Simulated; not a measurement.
# CoV2O6, r2SCAN +U: a self-consistent calculation at fixed positions

Program: an electronic-structure code (development build), plane waves with its own PAW datasets. The cell matches entry 2002322 of the Crystallography Open Database, at 0.970 times its volume per atom.

## Input

Lengths are in Å, energies in eV and positions fractional. Keys for the starting density, mixing and convergence are left out.

```yaml
crystal:
  lattice:
    - [4.58114826, 1.73624331, 0.0]
    - [4.58114826, -1.73624331, 0.0]
    - [2.40918113, 0.0, -6.10044034]
  atoms:
    - { symbol: Co, position: [0.0, 0.0, 0.0], spin: 3.0 }
    - { symbol: V, position: [0.8148, 0.7978, 0.6554], spin: 2.0 }
    - { symbol: V, position: [0.2022, 0.1852, 0.3446], spin: 2.0 }
    - { symbol: O, position: [0.673, 0.635, 0.89] }
    - { symbol: O, position: [0.365, 0.327, 0.11] }
    - { symbol: O, position: [0.978, 0.952, 0.723] }
    - { symbol: O, position: [0.048, 0.022, 0.277] }
    - { symbol: O, position: [0.708, 0.676, 0.436] }
    - { symbol: O, position: [0.324, 0.292, 0.564] }
kpoints:
  mp_grid: { grid: [6, 6, 3], shift: [0.5, 0.5, 0.5] }
magnetization:
  spin_polarized: true
scf:
  occupations: { method: fermi_dirac }
  lower_state_search: "off"
hamiltonian:
  pseudopotentials: { kind: paw }
  xc: r2scan
  hubbard:
    projectors: all-electron-ortho-atomic
    sites:
      - { l: d, u_eff: 2.09, site: 0 }
      - { l: d, u_eff: 1.38, site: 1 }
      - { l: d, u_eff: 1.38, site: 2 }
basis:
  ecutwfc: 500
```

## Result

- Free energy: -14378.2699 eV per cell, -1597.5855 eV per atom (its zero depends on the PAW datasets)
- Energy extrapolated to zero smearing: -14378.2699 eV per cell
- Valence electrons: 79
- k-points at the start of the run: 54 (the crystal's symmetry wasn't imposed)
- Spin: collinear
- Total spin moment of the cell: about 3.0 μB

Electrons near each atom are the smooth valence density's integral over a sphere (radii in Å: Co 1.39, V 1.40, O 0.95). The spheres may overlap, only waves up to 11 Å⁻¹ are summed, and the values aren't ionic charges. The spin moments are the program's own, from other spheres that don't overlap.

| Atom | Electrons | Spin moment, μB |
|---|---|---|
| Co 1 | 16.37 | 2.54 |
| V 2 | 14.54 | 0.04 |
| V 3 | 14.54 | 0.04 |
| O 4 | 5.78 | 0.02 |
| O 5 | 5.78 | 0.02 |
| O 6 | 5.78 | 0.02 |
| O 7 | 5.78 | 0.02 |
| O 8 | 5.85 | 0.00 |
| O 9 | 5.85 | 0.00 |

Long-wave Fourier components of the smooth valence density, as the integral over the cell of the density times exp(-iG·r), in electrons:

| h k l | d, Å | Re | Im |
|---|---|---|---|
| 0 0 1 | 6.100 | -0.74 | 0.00 |
| 1 1 1 | 4.316 | 13.7 | 0.00 |
| 1 1 0 | 4.261 | -2.89 | 0.00 |
| 0 1 0 | 3.216 | 19.1 | 0.08 |
| 1 0 0 | 3.216 | 19.1 | -0.08 |
| 1 1 2 | 3.071 | 28.0 | 0.00 |
| 0 0 2 | 3.050 | 5.69 | 0.00 |
| 0 1 1 | 3.023 | -9.14 | -1.53 |
| 1 0 1 | 3.023 | -9.14 | 1.53 |
| 1 1 -1 | 3.012 | 31.2 | 0.00 |
| 0 1 -1 | 2.695 | 21.4 | 0.57 |
| 1 0 -1 | 2.695 | 21.4 | -0.57 |
| 0 1 2 | 2.384 | 0.94 | -1.51 |
| 1 0 2 | 2.384 | 0.94 | 1.51 |

This state isn't known to be the ground state.
